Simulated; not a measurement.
# Na8Cl7S, PBE: a self-consistent calculation at fixed positions

Program: an electronic-structure code (development build), plane waves with its own PAW datasets. The cell is a crystal's, with a point defect. It was generated, and needn't be a real material.

## Input

Lengths are in Å, energies in eV and positions fractional. Keys for the starting density, mixing and convergence are left out.

```yaml
crystal:
  lattice:
    - [0.0, 5.70262485, 5.70262485]
    - [5.70262485, 0.0, 5.70262485]
    - [5.70262485, 5.70262485, 0.0]
  atoms:
    - { symbol: Na, position: [0.0, 0.0, 0.0] }
    - { symbol: Na, position: [0.007506941, 0.007506941, 0.492493059] }
    - { symbol: Na, position: [0.007506941, 0.492493059, 0.007506941] }
    - { symbol: Na, position: [0.007506941, 0.492493059, 0.492493059] }
    - { symbol: Na, position: [0.492493059, 0.007506941, 0.007506941] }
    - { symbol: Na, position: [0.492493059, 0.007506941, 0.492493059] }
    - { symbol: Na, position: [0.492493059, 0.492493059, 0.007506941] }
    - { symbol: Na, position: [0.5, 0.5, 0.5] }
    - { symbol: Cl, position: [0.25, 0.25, 0.25] }
    - { symbol: Cl, position: [0.25, 0.25, 0.75] }
    - { symbol: Cl, position: [0.25, 0.75, 0.25] }
    - { symbol: Cl, position: [0.25, 0.75, 0.75] }
    - { symbol: Cl, position: [0.75, 0.25, 0.25] }
    - { symbol: Cl, position: [0.75, 0.25, 0.75] }
    - { symbol: Cl, position: [0.75, 0.75, 0.25] }
    - { symbol: S, position: [0.75, 0.75, 0.75], spin: 1.0 }
kpoints:
  mp_grid: { grid: [3, 3, 3], shift: [0.0, 0.0, 0.0] }
magnetization:
  spin_polarized: true
scf:
  occupations: { method: gaussian, width: 0.0122 }
hamiltonian:
  pseudopotentials: { kind: paw }
  xc: pbe
basis:
  ecutwfc: 420
```

## Result

- Free energy: -20375.5879 eV per cell, -1273.4742 eV per atom (its zero depends on the PAW datasets)
- Energy extrapolated to zero smearing: -20375.5866 eV per cell
- Valence electrons: 127
- k-points at the start of the run: 4
- Spin: collinear
- Total spin moment of the cell: about 1.0 μB

Electrons near each atom are the smooth valence density's integral over a sphere (radii in Å: Na 1.40, Cl 1.28, S 1.32). The spheres may overlap, only waves up to 11 Å⁻¹ are summed, and the values aren't ionic charges. The spin moments are the program's own, from other spheres that don't overlap.

| Atom | Electrons | Spin moment, μB |
|---|---|---|
| Na 1 | 8.23 | 0.00 |
| Na 2 | 8.24 | 0.00 |
| Na 3 | 8.24 | 0.00 |
| Na 4 | 8.24 | 0.00 |
| Na 5 | 8.24 | 0.00 |
| Na 6 | 8.24 | 0.00 |
| Na 7 | 8.24 | 0.00 |
| Na 8 | 8.23 | 0.00 |
| Cl 9 | 6.26 | 0.00 |
| Cl 10 | 6.23 | 0.02 |
| Cl 11 | 6.23 | 0.02 |
| Cl 12 | 6.23 | 0.02 |
| Cl 13 | 6.23 | 0.02 |
| Cl 14 | 6.23 | 0.02 |
| Cl 15 | 6.23 | 0.02 |
| S 16 | 5.07 | 0.69 |

Long-wave Fourier components of the smooth valence density, as its integral over the cell times exp(-iG·r), in electrons:

| h k l | d, Å | Re | Im |
|---|---|---|---|
| 0 0 1 | 6.585 | 0.00 | -3.26 |
| 0 1 0 | 6.585 | 0.00 | -3.26 |
| 1 0 0 | 6.585 | 0.00 | -3.26 |
| 1 1 1 | 6.585 | 0.00 | 3.26 |
| 0 1 1 | 5.703 | 0.95 | 0.00 |
| 1 0 1 | 5.703 | 0.95 | 0.00 |
| 1 1 0 | 5.703 | 0.95 | 0.00 |
| 0 1 -1 | 4.032 | -0.89 | 0.00 |
| 1 0 -1 | 4.032 | -0.89 | 0.00 |
| 1 1 2 | 4.032 | -0.89 | 0.00 |
| 1 -1 0 | 4.032 | -0.89 | 0.00 |
| 1 2 1 | 4.032 | -0.89 | 0.00 |
| 2 1 1 | 4.032 | -0.89 | 0.00 |
| 0 1 2 | 3.439 | 0.00 | 0.36 |

This state isn't known to be the ground state.
